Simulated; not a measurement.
# C4Tb2, r2SCAN: a self-consistent calculation at fixed positions

Program: an electronic-structure code (development build), plane waves with its own PAW datasets. The cell is strained, with displaced atoms. It was generated, and needn't be a real material.

## Input

Lengths are in Å, energies in eV and positions fractional. Keys for the starting density, mixing and convergence are left out.

```yaml
crystal:
  lattice:
    - [-1.963067, 1.829794, 3.22391]
    - [3.777049, -0.021994, -0.07532]
    - [1.919079, 5.475158, -3.24155]
  atoms:
    - { symbol: C, position: [0.106489, 0.405558, 0.295875] }
    - { symbol: C, position: [0.616098, 0.395851, 0.799136] }
    - { symbol: C, position: [0.396456, 0.611574, 0.181278] }
    - { symbol: C, position: [0.882674, 0.550463, 0.709299] }
    - { symbol: Tb, position: [0.038999, 0.053161, 0.996173] }
    - { symbol: Tb, position: [0.535437, 0.042713, 0.492404] }
kpoints:
  mp_grid: { grid: [5, 6, 3], shift: [0.0, 0.0, 0.5] }
magnetization:
  spin_polarized: true
scf:
  occupations: { method: fermi_dirac }
hamiltonian:
  pseudopotentials: { kind: paw }
  xc: r2scan
basis:
  ecutwfc: 500
```

## Result

- Free energy: -20921.3234 eV per cell, -3486.8872 eV per atom (its zero depends on the PAW datasets)
- Energy extrapolated to zero smearing: -20921.2663 eV per cell
- Valence electrons: 54
- k-points at the start of the run: 46
- Spin: collinear
- Total spin moment of the cell: about 0.0 μB

Electrons near each atom are the smooth valence density's integral over a sphere (radii in Å: C 1.06, Tb 1.40). The spheres may overlap, only waves up to 11 Å⁻¹ are summed, and the values aren't ionic charges. The spin moments are the program's own, from other spheres that don't overlap.

| Atom | Electrons | Spin moment, μB |
|---|---|---|
| C 1 | 4.25 | 0.01 |
| C 2 | 4.62 | -0.01 |
| C 3 | 4.25 | -0.01 |
| C 4 | 4.64 | 0.01 |
| Tb 5 | 16.74 | 5.88 |
| Tb 6 | 16.70 | -5.85 |

Long-wave Fourier components of the smooth valence density, as its integral over the cell times exp(-iG·r), in electrons:

| h k l | d, Å | Re | Im |
|---|---|---|---|
| 0 0 1 | 6.353 | 0.69 | -0.22 |
| 1 0 0 | 3.666 | -0.10 | 0.06 |
| 1 -1 -1 | 3.307 | 16.3 | 1.51 |
| 1 -1 0 | 3.285 | -1.10 | 0.71 |
| 0 1 1 | 3.199 | 0.36 | -1.17 |
| 0 1 0 | 3.193 | 14.5 | -7.74 |
| 1 0 -1 | 3.189 | 26.4 | -6.46 |
| 0 0 2 | 3.176 | 16.0 | 1.40 |
| 1 0 1 | 3.162 | 14.9 | -4.90 |
| 1 -1 -2 | 2.674 | 0.07 | 1.24 |
| 1 -1 1 | 2.641 | 28.9 | 1.80 |
| 0 1 2 | 2.609 | 28.1 | -3.78 |
| 0 1 -1 | 2.599 | -0.98 | 0.42 |
| 1 0 -2 | 2.412 | 0.03 | -0.67 |

This state isn't known to be the ground state. An open f shell has many self-consistent states, and a run often ends in a higher one.
